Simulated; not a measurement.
# F3V, r2SCAN +U: a self-consistent calculation at fixed positions

Program: an electronic-structure code (development build), plane waves with its own PAW datasets. The cell is a crystal's, with a point defect. It was generated, and needn't be a real material.

## Input

Lengths are in Å, energies in eV and positions fractional. Keys for the starting density, mixing and convergence are left out.

```yaml
crystal:
  lattice:
    - [4.261431, -0.036856, -0.056341]
    - [-0.036856, 4.304404, -0.022348]
    - [-0.056341, -0.022348, 4.274188]
  atoms:
    - { symbol: F, position: [0.504971, 0.516917, 0.999214] }
    - { symbol: F, position: [0.991593, 0.497807, 0.503815] }
    - { symbol: F, position: [0.487013, 0.006367, 0.492831] }
    - { symbol: V, position: [0.482968, 0.497673, 0.503882], spin: 2.0 }
kpoints:
  mp_grid: { grid: [4, 4, 4], shift: [0.0, 0.0, 0.0] }
magnetization:
  spin_polarized: true
scf:
  occupations: { method: tetrahedron }
hamiltonian:
  pseudopotentials: { kind: paw }
  xc: r2scan
  hubbard:
    projectors: all-electron-ortho-atomic
    sites: [{ species: V, l: d, u_eff: 1.82 }, { species: F, l: p, u_eff: 0.0 }]
    v: [{ species: [V, F], l: [d, p], v: 0.25, r_cut: 2.513 }]
basis:
  ecutwfc: 500
```

## Result

- Free energy: -5348.5189 eV per cell, -1337.1297 eV per atom (its zero depends on the PAW datasets)
- Valence electrons: 34
- k-points at the start of the run: 36
- Spin: collinear
- Total spin moment of the cell: about 2.0 μB

Electrons near each atom are the smooth valence density's integral over a sphere (radii in Å: F 0.96, V 1.40). The spheres may overlap, only waves up to 11 Å⁻¹ are summed, and the values aren't ionic charges. The spin moments are the program's own, from other spheres that don't overlap.

| Atom | Electrons | Spin moment, μB |
|---|---|---|
| F 1 | 6.69 | 0.00 |
| F 2 | 6.69 | 0.00 |
| F 3 | 6.69 | 0.00 |
| V 4 | 11.51 | 1.68 |

Long-wave Fourier components of the smooth valence density, as its integral over the cell times exp(-iG·r), in electrons:

| h k l | d, Å | Re | Im |
|---|---|---|---|
| 0 1 0 | 4.304 | -15.9 | 0.18 |
| 0 0 1 | 4.273 | -15.9 | 0.14 |
| 1 0 0 | 4.260 | -15.8 | -1.02 |
| 1 0 -1 | 3.058 | 2.47 | 1.06 |
| 1 -1 0 | 3.054 | 2.52 | 0.27 |
| 0 1 -1 | 3.049 | 2.57 | 1.63 |
| 0 1 1 | 3.016 | 2.61 | 0.40 |
| 1 1 0 | 3.002 | 2.48 | -0.35 |
| 1 0 1 | 2.978 | 2.49 | 1.35 |
| 1 -1 -1 | 2.498 | 7.61 | 0.20 |
| 1 1 -1 | 2.487 | 7.58 | -1.31 |
| 1 -1 1 | 2.471 | 7.47 | 0.79 |
| 1 1 1 | 2.426 | 7.36 | -0.70 |
| 0 2 0 | 2.152 | 19.0 | -0.96 |

This state isn't known to be the ground state.
